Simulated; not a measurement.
# Ba3MgV2O9, a composed functional: a self-consistent calculation at fixed positions

Program: an electronic-structure code (development build), plane waves with its own PAW datasets. The cell is a known structure type with other elements put in, at an estimated volume. It was generated, and needn't be a real material.

## Input

Lengths are in Å, energies in eV and positions fractional. Keys for the starting density, mixing and convergence are left out.

```yaml
crystal:
  lattice:
    - [5.668977, 0.0, 0.0]
    - [-2.834489, 4.90948, 0.0]
    - [0.0, 0.0, 6.956969]
  atoms:
    - { symbol: Ba, position: [0.33333, 0.66667, 0.66814] }
    - { symbol: Ba, position: [0.66667, 0.33333, 0.33186] }
    - { symbol: Ba, position: [0.0, 0.0, 0.0] }
    - { symbol: Mg, position: [0.0, 0.0, 0.5] }
    - { symbol: V, position: [0.33333, 0.66667, 0.17921] }
    - { symbol: V, position: [0.66667, 0.33333, 0.82079] }
    - { symbol: O, position: [0.5, 0.0, 0.0] }
    - { symbol: O, position: [0.0, 0.5, 0.0] }
    - { symbol: O, position: [0.5, 0.5, 0.0] }
    - { symbol: O, position: [0.17061, 0.34122, 0.3257] }
    - { symbol: O, position: [0.65878, 0.82939, 0.3257] }
    - { symbol: O, position: [0.17061, 0.82939, 0.3257] }
    - { symbol: O, position: [0.34122, 0.17061, 0.6743] }
    - { symbol: O, position: [0.82939, 0.65878, 0.6743] }
    - { symbol: O, position: [0.82939, 0.17061, 0.6743] }
kpoints:
  mp_grid: { grid: [4, 4, 3], shift: [0.0, 0.0, 0.0] }
magnetization:
  spin_polarized: false
scf:
  occupations: { method: fermi_dirac }
  lower_state_search: "off"
hamiltonian:
  pseudopotentials: { kind: paw }
  xc: { exchange: rpw86, correlation: lyp }
basis:
  ecutwfc: 420
```

## Result

- Free energy: -30991.1734 eV per cell, -2066.0782 eV per atom (its zero depends on the PAW datasets)
- Energy extrapolated to zero smearing: -30991.1719 eV per cell
- Valence electrons: 120
- k-points at the start of the run: 9
- Spin: not polarised

Electrons near each atom are the smooth valence density's integral over a sphere (radii in Å: Ba 1.40, Mg 1.40, V 1.40, O 0.95). The spheres may overlap, only waves up to 11 Å⁻¹ are summed, and the values aren't ionic charges.

| Atom | Electrons |
|---|---|
| Ba 1 | 7.42 |
| Ba 2 | 7.42 |
| Ba 3 | 7.43 |
| Mg 4 | 9.73 |
| V 5 | 13.01 |
| V 6 | 13.01 |
| O 7 | 5.67 |
| O 8 | 5.67 |
| O 9 | 5.67 |
| O 10 | 5.70 |
| O 11 | 5.70 |
| O 12 | 5.70 |
| O 13 | 5.70 |
| O 14 | 5.70 |
| O 15 | 5.70 |

Long-wave Fourier components of the smooth valence density, as its integral over the cell times exp(-iG·r), in electrons:

| h k l | d, Å | Re | Im |
|---|---|---|---|
| 0 0 1 | 6.957 | 2.48 | 0.00 |
| 0 1 0 | 4.910 | -2.98 | 0.00 |
| 1 0 0 | 4.910 | -2.98 | 0.00 |
| 1 -1 0 | 4.910 | -2.98 | 0.00 |
| 0 1 1 | 4.011 | 4.22 | 0.00 |
| 0 1 -1 | 4.011 | -26.9 | 0.00 |
| 1 0 1 | 4.011 | -26.9 | 0.00 |
| 1 0 -1 | 4.011 | 4.22 | 0.00 |
| 1 -1 1 | 4.011 | 4.22 | 0.00 |
| 1 -1 -1 | 4.011 | -26.9 | 0.00 |
| 0 0 2 | 3.478 | -6.25 | 0.00 |
| 0 1 2 | 2.838 | 18.6 | 0.00 |
| 0 1 -2 | 2.838 | 1.57 | 0.00 |
| 1 0 2 | 2.838 | 1.57 | 0.00 |

This state isn't known to be the ground state.
